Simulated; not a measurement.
# Gd2Ir3, PBE: a self-consistent calculation at fixed positions

Program: an electronic-structure code (development build), plane waves with its own PAW datasets. The cell is a crystal's, with a point defect. It was generated, and needn't be a real material.

## Input

Lengths are in Å, energies in eV and positions fractional. Keys for the starting density, mixing and convergence are left out.

```yaml
crystal:
  lattice:
    - [0.011716, 3.863194, 3.86413]
    - [3.914269, -0.007764, 3.88361]
    - [3.910466, 3.878871, -0.003961]
  atoms:
    - { symbol: Gd, position: [0.998401, 0.000924, 0.006022], spin: 7.0 }
    - { symbol: Gd, position: [0.24227, 0.243595, 0.255498], spin: 7.0 }
    - { symbol: Ir, position: [0.628824, 0.62261, 0.621772], spin: 1.0 }
    - { symbol: Ir, position: [0.118661, 0.630499, 0.630383], spin: 1.0 }
    - { symbol: Ir, position: [0.626181, 0.633366, 0.121022], spin: 1.0 }
kpoints:
  mp_grid: { grid: [4, 4, 4], shift: [0.5, 0.5, 0.0] }
magnetization:
  spin_polarized: true
scf:
  occupations: { method: methfessel_paxton, width: 0.0772 }
hamiltonian:
  pseudopotentials: { kind: paw }
  xc: pbe
basis:
  ecutwfc: 420
```

## Result

- Free energy: -54472.0023 eV per cell, -10894.4005 eV per atom (its zero depends on the PAW datasets)
- Energy extrapolated to zero smearing: -54472.0022 eV per cell
- Valence electrons: 87
- k-points at the start of the run: 32
- Spin: collinear
- Total spin moment of the cell: about 13.5 μB

Electrons near each atom are the smooth valence density's integral over a sphere (radii in Å: Gd 1.40, Ir 1.40). The spheres may overlap, only waves up to 11 Å⁻¹ are summed, and the values aren't ionic charges. The spin moments are the program's own, from other spheres that don't overlap.

| Atom | Electrons | Spin moment, μB |
|---|---|---|
| Gd 1 | 15.70 | 7.06 |
| Gd 2 | 15.70 | 7.05 |
| Ir 3 | 15.82 | -0.35 |
| Ir 4 | 15.83 | -0.33 |
| Ir 5 | 15.82 | -0.33 |

Long-wave Fourier components of the smooth valence density, as its integral over the cell times exp(-iG·r), in electrons:

| h k l | d, Å | Re | Im |
|---|---|---|---|
| 0 1 0 | 4.499 | -13.4 | 15.2 |
| 0 0 1 | 4.493 | 4.05 | -4.31 |
| 1 1 1 | 4.487 | 2.71 | 4.40 |
| 1 0 0 | 4.469 | 5.46 | -3.32 |
| 0 1 1 | 3.906 | -0.06 | -12.8 |
| 1 1 0 | 3.876 | -0.86 | -13.2 |
| 1 0 1 | 3.875 | -0.34 | 11.6 |
| 1 2 1 | 2.757 | 28.0 | -1.06 |
| 1 1 2 | 2.754 | 10.2 | -1.26 |
| 0 1 -1 | 2.749 | 28.0 | 1.67 |
| 1 -1 0 | 2.748 | 28.0 | -0.40 |
| 1 0 -1 | 2.746 | 10.1 | 0.48 |
| 2 1 1 | 2.732 | 10.0 | 0.40 |
| 1 2 2 | 2.355 | 14.4 | -13.7 |

This state isn't known to be the ground state.
